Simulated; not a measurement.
# RbO2, PBE: a self-consistent calculation at fixed positions

Program: an electronic-structure code (development build), plane waves with its own PAW datasets. The cell is a known structure type with other elements put in, then strained and with its atoms displaced. It was generated, and needn't be a real material.

## Input

Lengths are in Å, energies in eV and positions fractional. Keys for the starting density, mixing and convergence are left out.

```yaml
crystal:
  lattice:
    - [0.029912, 4.425203, 0.016575]
    - [4.298499, 0.029912, -0.02945]
    - [2.18838, 2.213952, -3.631548]
  atoms:
    - { symbol: Rb, position: [0.013306, 0.011621, 0.99643] }
    - { symbol: O, position: [0.414036, 0.410483, 0.16653] }
    - { symbol: O, position: [0.562139, 0.586214, 0.84988] }
kpoints:
  mp_grid: { grid: [5, 5, 5], shift: [0.5, 0.5, 0.0] }
magnetization:
  spin_polarized: false
scf:
  occupations: { method: fermi_dirac }
  lower_state_search: "off"
hamiltonian:
  pseudopotentials: { kind: paw }
  xc: pbe
basis:
  ecutwfc: 420
```

## Result

- Free energy: -4398.5475 eV per cell, -1466.1825 eV per atom (its zero depends on the PAW datasets)
- Energy extrapolated to zero smearing: -4398.4639 eV per cell
- Valence electrons: 21
- k-points at the start of the run: 63
- Spin: not polarised

Electrons near each atom are the smooth valence density's integral over a sphere (radii in Å: Rb 1.40, O 0.95). The spheres may overlap, only waves up to 11 Å⁻¹ are summed, and the values aren't ionic charges.

| Atom | Electrons |
|---|---|
| Rb 1 | 7.45 |
| O 2 | 6.27 |
| O 3 | 6.27 |

Long-wave Fourier components of the smooth valence density, as the integral over the cell of the density times exp(-iG·r), in electrons:

| h k l | d, Å | Re | Im |
|---|---|---|---|
| 1 0 0 | 3.790 | -3.45 | -1.11 |
| 1 0 1 | 3.764 | -3.15 | -0.53 |
| 0 1 1 | 3.719 | -3.57 | 0.10 |
| 0 1 0 | 3.675 | -3.05 | -0.47 |
| 0 0 1 | 3.625 | 10.1 | -0.14 |
| 1 1 1 | 3.104 | 13.2 | -0.28 |
| 1 -1 0 | 3.062 | 13.1 | 0.52 |
| 1 1 2 | 2.363 | 6.71 | -0.38 |
| 1 -1 -1 | 2.357 | 7.06 | 0.40 |
| 1 1 0 | 2.353 | 6.36 | -0.13 |
| 1 -1 1 | 2.322 | 5.86 | 0.07 |
| 2 0 1 | 2.212 | 8.89 | 0.29 |
| 0 2 1 | 2.149 | 8.52 | -0.47 |
| 1 0 -1 | 2.128 | 1.83 | -0.28 |

This state isn't known to be the ground state.
